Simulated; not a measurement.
# Rb4O12N4, r2SCAN: a self-consistent calculation at fixed positions

Program: an electronic-structure code (development build), plane waves with its own PAW datasets. The cell is strained, with displaced atoms. It was generated, and needn't be a real material.

## Input

Lengths are in Å, energies in eV and positions fractional. Keys for the starting density, mixing and convergence are left out.

```yaml
crystal:
  lattice:
    - [5.69587, -0.007598, 0.004193]
    - [-0.006946, 5.226487, 0.000987]
    - [0.007099, 0.001828, 9.654413]
  atoms:
    - { symbol: Rb, position: [0.984981, 0.507216, 0.307681] }
    - { symbol: Rb, position: [0.993236, 0.515216, 0.805286] }
    - { symbol: Rb, position: [0.489568, 0.001256, 0.208106] }
    - { symbol: Rb, position: [0.510049, 0.025574, 0.707619] }
    - { symbol: O, position: [0.001383, 0.015921, 0.134873] }
    - { symbol: O, position: [0.016582, 0.988282, 0.634859] }
    - { symbol: O, position: [0.524865, 0.499668, 0.368958] }
    - { symbol: O, position: [0.492138, 0.4955, 0.8751] }
    - { symbol: O, position: [0.203358, 0.018254, 0.438675] }
    - { symbol: O, position: [0.199373, 0.998284, 0.94156] }
    - { symbol: O, position: [0.806445, 0.000346, 0.443413] }
    - { symbol: O, position: [0.803561, 0.98198, 0.93651] }
    - { symbol: O, position: [0.68374, 0.505486, 0.070583] }
    - { symbol: O, position: [0.675919, 0.503153, 0.565997] }
    - { symbol: O, position: [0.313947, 0.483492, 0.065747] }
    - { symbol: O, position: [0.332301, 0.476957, 0.567968] }
    - { symbol: "N", position: [0.006958, 0.003843, 0.0115] }
    - { symbol: "N", position: [0.990289, 2.8e-05, 0.50074] }
    - { symbol: "N", position: [0.498204, 0.488894, 0.000119] }
    - { symbol: "N", position: [0.511781, 0.504185, 0.500161] }
kpoints:
  mp_grid: { grid: [3, 4, 2], shift: [0.5, 0.5, 0.5] }
magnetization:
  spin_polarized: false
scf:
  occupations: { method: gaussian, width: 0.1718 }
  lower_state_search: "off"
hamiltonian:
  pseudopotentials: { kind: paw }
  xc: r2scan
basis:
  ecutwfc: 500
```

## Result

- Free energy: -21462.0064 eV per cell, -1073.1003 eV per atom (its zero depends on the PAW datasets)
- Energy extrapolated to zero smearing: -21462.0064 eV per cell
- Valence electrons: 128
- k-points at the start of the run: 12
- Spin: not polarised

Electrons near each atom are the smooth valence density's integral over a sphere (radii in Å: Rb 1.40, O 0.95, N 1.02). The spheres may overlap, only waves up to 11 Å⁻¹ are summed, and the values aren't ionic charges.

| Atom | Electrons |
|---|---|
| Rb 1 | 7.48 |
| Rb 2 | 7.47 |
| Rb 3 | 7.48 |
| Rb 4 | 7.48 |
| O 5 | 6.12 |
| O 6 | 5.89 |
| O 7 | 6.00 |
| O 8 | 6.11 |
| O 9 | 5.80 |
| O 10 | 5.92 |
| O 11 | 6.13 |
| O 12 | 5.78 |
| O 13 | 6.00 |
| O 14 | 6.34 |
| O 15 | 6.08 |
| O 16 | 6.10 |
| N 17 | 6.50 |
| N 18 | 6.52 |
| N 19 | 7.00 |
| N 20 | 7.34 |

Long-wave Fourier components of the smooth valence density, as the integral over the cell of the density times exp(-iG·r), in electrons:

| h k l | d, Å | Re | Im |
|---|---|---|---|
| 0 0 1 | 9.654 | -0.05 | -0.35 |
| 1 0 0 | 5.696 | -2.56 | 1.10 |
| 0 1 0 | 5.226 | -0.14 | -1.80 |
| 1 0 1 | 4.909 | 0.95 | -1.87 |
| 1 0 -1 | 4.903 | 0.04 | -1.36 |
| 0 0 2 | 4.827 | 23.0 | -0.10 |
| 0 1 1 | 4.597 | -0.43 | 0.71 |
| 0 1 -1 | 4.596 | 0.29 | 0.54 |
| 1 -1 0 | 3.856 | 29.9 | -4.57 |
| 1 1 0 | 3.846 | 25.0 | -0.07 |
| 1 0 2 | 3.685 | -2.10 | 2.33 |
| 1 0 -2 | 3.680 | 0.51 | -3.26 |
| 1 -1 1 | 3.582 | -0.21 | 1.21 |
| 1 -1 -1 | 3.580 | -0.81 | 1.25 |

This state isn't known to be the ground state.
